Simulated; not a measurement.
# F6KVCs2, a composed functional: a self-consistent calculation at fixed positions

Program: an electronic-structure code (development build), plane waves with its own PAW datasets. The cell is a slab in vacuum. It was generated, and needn't be a real material.

## Input

Lengths are in Å, energies in eV and positions fractional. Keys for the starting density, mixing and convergence are left out.

```yaml
crystal:
  lattice:
    - [6.35158, 0.0, 0.0]
    - [-0.074492, 6.246345, 0.0]
    - [0.0, 0.0, 19.70775392]
  atoms:
    - { symbol: F, position: [0.352665, 0.082984, 0.43689063] }
    - { symbol: F, position: [0.124975, 0.872047, 0.5282728] }
    - { symbol: F, position: [0.873311, 0.665404, 0.43955947] }
    - { symbol: F, position: [0.619057, 0.35404, 0.56869768] }
    - { symbol: F, position: [0.31394, 0.662605, 0.44568621] }
    - { symbol: F, position: [0.912529, 0.124343, 0.4401678] }
    - { symbol: K, position: [0.619283, 0.384581, 0.4434267] }
    - { symbol: V, position: [0.16095, 0.879463, 0.43130232] }
    - { symbol: Cs, position: [0.589092, 0.87158, 0.54693261] }
    - { symbol: Cs, position: [0.093277, 0.385395, 0.54168499] }
kpoints:
  mp_grid: { grid: [3, 3, 1], shift: [0.0, 0.0, 0.0] }
magnetization:
  spin_polarized: false
scf:
  occupations: { method: fermi_dirac }
  lower_state_search: "off"
hamiltonian:
  pseudopotentials: { kind: paw }
  xc: { exchange: { pbe: 0.39, b88: 0.61 }, correlation: pbe }
efield:
  axis: 3
  dipole_correction: true
basis:
  ecutwfc: 420
```

## Result

- Free energy: -20689.9301 eV per cell, -2068.9930 eV per atom (its zero depends on the PAW datasets)
- Energy extrapolated to zero smearing: -20689.7638 eV per cell
- Valence electrons: 82
- k-points at the start of the run: 5
- Spin: not polarised

Electrons near each atom are the smooth valence density's integral over a sphere (radii in Å: F 0.96, K 1.40, V 1.40, Cs 1.40). The spheres may overlap, only waves up to 11 Å⁻¹ are summed, and the values aren't ionic charges.

| Atom | Electrons |
|---|---|
| F 1 | 6.76 |
| F 2 | 6.70 |
| F 3 | 6.68 |
| F 4 | 6.66 |
| F 5 | 6.80 |
| F 6 | 6.67 |
| K 7 | 7.93 |
| V 8 | 13.34 |
| Cs 9 | 6.70 |
| Cs 10 | 6.71 |

Long-wave Fourier components of the smooth valence density, as its integral over the cell times exp(-iG·r), in electrons:

| h k l | d, Å | Re | Im |
|---|---|---|---|
| 0 0 1 | 19.708 | -75.9 | -9.65 |
| 0 0 2 | 9.854 | 59.2 | 17.4 |
| 0 0 3 | 6.569 | -35.7 | -21.7 |
| 1 0 0 | 6.351 | 4.00 | -7.57 |
| 0 1 0 | 6.246 | 6.23 | 5.86 |
| 1 0 1 | 6.045 | -8.26 | 3.65 |
| 1 0 -1 | 6.045 | 0.35 | 10.8 |
| 0 1 1 | 5.954 | -2.10 | -9.57 |
| 0 1 -1 | 5.954 | -9.47 | -1.80 |
| 1 0 2 | 5.338 | 11.3 | -0.12 |
| 1 0 -2 | 5.338 | -3.69 | -12.4 |
| 0 1 2 | 5.276 | -1.89 | 11.9 |
| 0 1 -2 | 5.276 | 11.0 | -1.54 |
| 0 0 4 | 4.927 | 10.4 | 22.0 |

This state isn't known to be the ground state.
